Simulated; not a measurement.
# Cl2N2Zr2, a composed functional: a self-consistent calculation at fixed positions

Program: an electronic-structure code (development build), plane waves with its own PAW datasets. The cell is a slab in vacuum. It was generated, and needn't be a real material.

## Input

Lengths are in Å, energies in eV and positions fractional. Keys for the starting density, mixing and convergence are left out.

```yaml
crystal:
  lattice:
    - [3.641764, 0.0, 0.0]
    - [-2.341839, -9.289595, 0.0]
    - [0.0, 0.0, 19.62579193]
  atoms:
    - { symbol: Cl, position: [0.430574, 0.138788, 0.43310354] }
    - { symbol: Cl, position: [0.802, 0.82625, 0.46859885] }
    - { symbol: "N", position: [0.697646, 0.588243, 0.56689646] }
    - { symbol: "N", position: [0.039714, 0.366135, 0.50398816] }
    - { symbol: Zr, position: [0.512082, 0.3379, 0.55734156] }
    - { symbol: Zr, position: [0.14157, 0.603945, 0.51539999] }
kpoints:
  mp_grid: { grid: [5, 2, 1], shift: [0.0, 0.5, 0.0] }
magnetization:
  spin_polarized: false
scf:
  occupations: { method: fermi_dirac }
  lower_state_search: "off"
hamiltonian:
  pseudopotentials: { kind: paw }
  xc: { exchange: r2scan, correlation: pbe }
efield:
  axis: 3
  dipole_correction: true
  amplitude: -0.24
basis:
  ecutwfc: 500
```

## Result

- Free energy: -11330.0166 eV per cell, -1888.3361 eV per atom (its zero depends on the PAW datasets)
- Energy extrapolated to zero smearing: -11329.9736 eV per cell
- Valence electrons: 48
- k-points at the start of the run: 5
- Spin: not polarised

Electrons near each atom are the smooth valence density's integral over a sphere (radii in Å: Cl 1.28, N 1.02, Zr 1.40). The spheres may overlap, only waves up to 11 Å⁻¹ are summed, and the values aren't ionic charges.

| Atom | Electrons |
|---|---|
| Cl 1 | 6.03 |
| Cl 2 | 6.18 |
| N 3 | 4.95 |
| N 4 | 4.84 |
| Zr 5 | 9.98 |
| Zr 6 | 10.20 |

Long-wave Fourier components of the smooth valence density, as the integral over the cell of the density times exp(-iG·r), in electrons:

| h k l | d, Å | Re | Im |
|---|---|---|---|
| 0 0 1 | 19.626 | -45.2 | 3.13 |
| 0 0 2 | 9.813 | 37.6 | -5.62 |
| 0 1 0 | 9.290 | -14.3 | -2.81 |
| 0 1 1 | 8.396 | 14.2 | -4.81 |
| 0 1 -1 | 8.396 | 13.2 | 9.11 |
| 0 1 2 | 6.746 | -13.2 | 12.0 |
| 0 1 -2 | 6.746 | -11.2 | -12.9 |
| 0 0 3 | 6.542 | -27.3 | 7.11 |
| 0 1 3 | 5.349 | 11.6 | -17.1 |
| 0 1 -3 | 5.349 | 8.38 | 13.7 |
| 0 0 4 | 4.906 | 16.6 | -7.59 |
| 0 2 0 | 4.645 | -3.95 | -0.88 |
| 0 2 1 | 4.520 | 2.19 | 1.46 |
| 0 2 -1 | 4.520 | 5.20 | -0.29 |

This state isn't known to be the ground state.
